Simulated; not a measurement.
# Zn10Eu2, PBE: a self-consistent calculation at fixed positions

Program: an electronic-structure code (development build), plane waves with its own PAW datasets. The cell matches entry 1524047 of the Crystallography Open Database, at 0.961 times its volume per atom.

## Input

Lengths are in Å, energies in eV and positions fractional. Keys for the starting density, mixing and convergence are left out.

```yaml
crystal:
  lattice:
    - [2.68247167, 4.64617711, 0.0]
    - [8.04741502, -4.64617711, 0.0]
    - [0.0, 0.0, 4.25879998]
  atoms:
    - { symbol: Zn, position: [0.0, 0.3333, 0.0] }
    - { symbol: Zn, position: [0.5, 0.8333, 0.0] }
    - { symbol: Zn, position: [0.49995, 0.16665, 0.0] }
    - { symbol: Zn, position: [0.99995, 0.66665, 0.0] }
    - { symbol: Eu, position: [0.0, 0.0, 0.0], spin: 7.0 }
    - { symbol: Eu, position: [0.5, 0.5, 0.0], spin: -7.0 }
    - { symbol: Zn, position: [0.25, 0.25, 0.5] }
    - { symbol: Zn, position: [0.75, 0.75, 0.5] }
    - { symbol: Zn, position: [0.0, 0.5, 0.5] }
    - { symbol: Zn, position: [0.5, 0.0, 0.5] }
    - { symbol: Zn, position: [0.25, 0.75, 0.5] }
    - { symbol: Zn, position: [0.75, 0.25, 0.5] }
kpoints:
  mp_grid: { grid: [4, 2, 4], shift: [0.5, 0.5, 0.5] }
magnetization:
  spin_polarized: true
scf:
  occupations: { method: fermi_dirac }
hamiltonian:
  pseudopotentials: { kind: paw }
  xc: pbe
basis:
  ecutwfc: 420
```

## Result

- Free energy: -50726.6113 eV per cell, -4227.2176 eV per atom (its zero depends on the PAW datasets)
- Energy extrapolated to zero smearing: -50726.4851 eV per cell
- Valence electrons: 154
- k-points at the start of the run: 8
- Spin: collinear
- Total spin moment of the cell: about 0.0 μB

Electrons near each atom are the smooth valence density's integral over a sphere (radii in Å: Zn 1.40, Eu 1.40). The spheres may overlap, only waves up to 11 Å⁻¹ are summed, and the values aren't ionic charges. The spin moments are the program's own, from other spheres that don't overlap.

| Atom | Electrons | Spin moment, μB |
|---|---|---|
| Zn 1 | 11.39 | 0.00 |
| Zn 2 | 11.39 | 0.00 |
| Zn 3 | 11.39 | 0.00 |
| Zn 4 | 11.39 | 0.00 |
| Eu 5 | 14.72 | 6.68 |
| Eu 6 | 14.72 | -6.68 |
| Zn 7 | 11.40 | 0.00 |
| Zn 8 | 11.40 | 0.00 |
| Zn 9 | 11.39 | 0.00 |
| Zn 10 | 11.39 | 0.00 |
| Zn 11 | 11.40 | 0.00 |
| Zn 12 | 11.40 | 0.00 |

Long-wave Fourier components of the smooth valence density, as its integral over the cell times exp(-iG·r), in electrons:

| h k l | d, Å | Re | Im |
|---|---|---|---|
| 0 2 0 | 4.646 | -14.7 | -0.01 |
| 1 1 0 | 4.646 | -14.7 | -0.01 |
| 1 -1 0 | 4.646 | -14.6 | 0.00 |
| 0 0 1 | 4.259 | 4.97 | 0.00 |
| 0 2 1 | 3.139 | 20.1 | -0.01 |
| 0 2 -1 | 3.139 | 20.1 | -0.01 |
| 1 1 1 | 3.139 | 20.1 | -0.01 |
| 1 1 -1 | 3.139 | 20.1 | -0.01 |
| 1 -1 1 | 3.139 | 20.1 | 0.00 |
| 1 -1 -1 | 3.139 | 20.1 | 0.00 |
| 1 3 0 | 2.683 | 33.0 | 0.02 |
| 1 -3 0 | 2.683 | 33.0 | -0.01 |
| 2 0 0 | 2.683 | 33.1 | 0.01 |
| 0 4 0 | 2.323 | 43.4 | -0.01 |

This state isn't known to be the ground state.
